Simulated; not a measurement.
# Ge4Ca2Be4, a composed functional: a self-consistent calculation at fixed positions

Program: an electronic-structure code (development build), plane waves with its own PAW datasets. The cell is strained, with displaced atoms. It was generated, and needn't be a real material.

## Input

Lengths are in Å, energies in eV and positions fractional. Keys for the starting density, mixing and convergence are left out.

```yaml
crystal:
  lattice:
    - [3.940056, -0.062503, -0.011924]
    - [-0.062503, 4.088307, 0.023922]
    - [-0.029424, 0.05903, 9.980017]
  atoms:
    - { symbol: Ge, position: [0.260385, 0.253752, 0.372673] }
    - { symbol: Ge, position: [0.769964, 0.769597, 0.632956] }
    - { symbol: Ca, position: [0.25129, 0.243592, 0.745714] }
    - { symbol: Ca, position: [0.765042, 0.739703, 0.247308] }
    - { symbol: Be, position: [0.262226, 0.243951, 0.114521] }
    - { symbol: Be, position: [0.736193, 0.774042, 0.898555] }
    - { symbol: Ge, position: [0.748039, 0.271696, 0.007612] }
    - { symbol: Ge, position: [0.245989, 0.732115, 0.009211] }
    - { symbol: Be, position: [0.752825, 0.241728, 0.508688] }
    - { symbol: Be, position: [0.187418, 0.783492, 0.486107] }
kpoints:
  mp_grid: { grid: [5, 5, 2], shift: [0.0, 0.5, 0.0] }
magnetization:
  spin_polarized: false
scf:
  occupations: { method: fermi_dirac, width: 0.0568 }
  lower_state_search: "off"
hamiltonian:
  pseudopotentials: { kind: paw }
  xc: { exchange: r2scan, correlation: pbe }
basis:
  ecutwfc: 500
```

## Result

- Free energy: -21228.4843 eV per cell, -2122.8484 eV per atom (its zero depends on the PAW datasets)
- Energy extrapolated to zero smearing: -21228.4768 eV per cell
- Valence electrons: 84
- k-points at the start of the run: 26
- Spin: not polarised

Electrons near each atom are the smooth valence density's integral over a sphere (radii in Å: Ge 1.40, Ca 1.40, Be 1.31). The spheres may overlap, only waves up to 11 Å⁻¹ are summed, and the values aren't ionic charges.

| Atom | Electrons |
|---|---|
| Ge 1 | 13.20 |
| Ge 2 | 13.19 |
| Ca 3 | 8.45 |
| Ca 4 | 8.50 |
| Be 5 | 2.19 |
| Be 6 | 2.09 |
| Ge 7 | 13.27 |
| Ge 8 | 13.28 |
| Be 9 | 1.88 |
| Be 10 | 1.92 |

Long-wave Fourier components of the smooth valence density, as its integral over the cell times exp(-iG·r), in electrons:

| h k l | d, Å | Re | Im |
|---|---|---|---|
| 0 0 1 | 9.979 | 7.53 | -1.28 |
| 0 0 2 | 4.990 | 9.89 | -3.14 |
| 0 1 0 | 4.087 | -1.34 | -0.10 |
| 1 0 0 | 3.939 | 1.63 | -0.02 |
| 0 1 1 | 3.797 | -7.26 | 2.83 |
| 0 1 -1 | 3.767 | 0.17 | -1.37 |
| 1 0 -1 | 3.671 | 3.44 | -0.21 |
| 1 0 1 | 3.656 | -4.94 | 1.39 |
| 0 0 3 | 3.326 | 34.3 | -4.05 |
| 0 1 2 | 3.180 | 16.4 | -1.73 |
| 0 1 -2 | 3.144 | -20.7 | 0.49 |
| 1 0 -2 | 3.100 | -18.5 | 1.40 |
| 1 0 2 | 3.083 | 18.0 | -2.35 |
| 1 -1 0 | 2.881 | 10.9 | -2.35 |

This state isn't known to be the ground state.
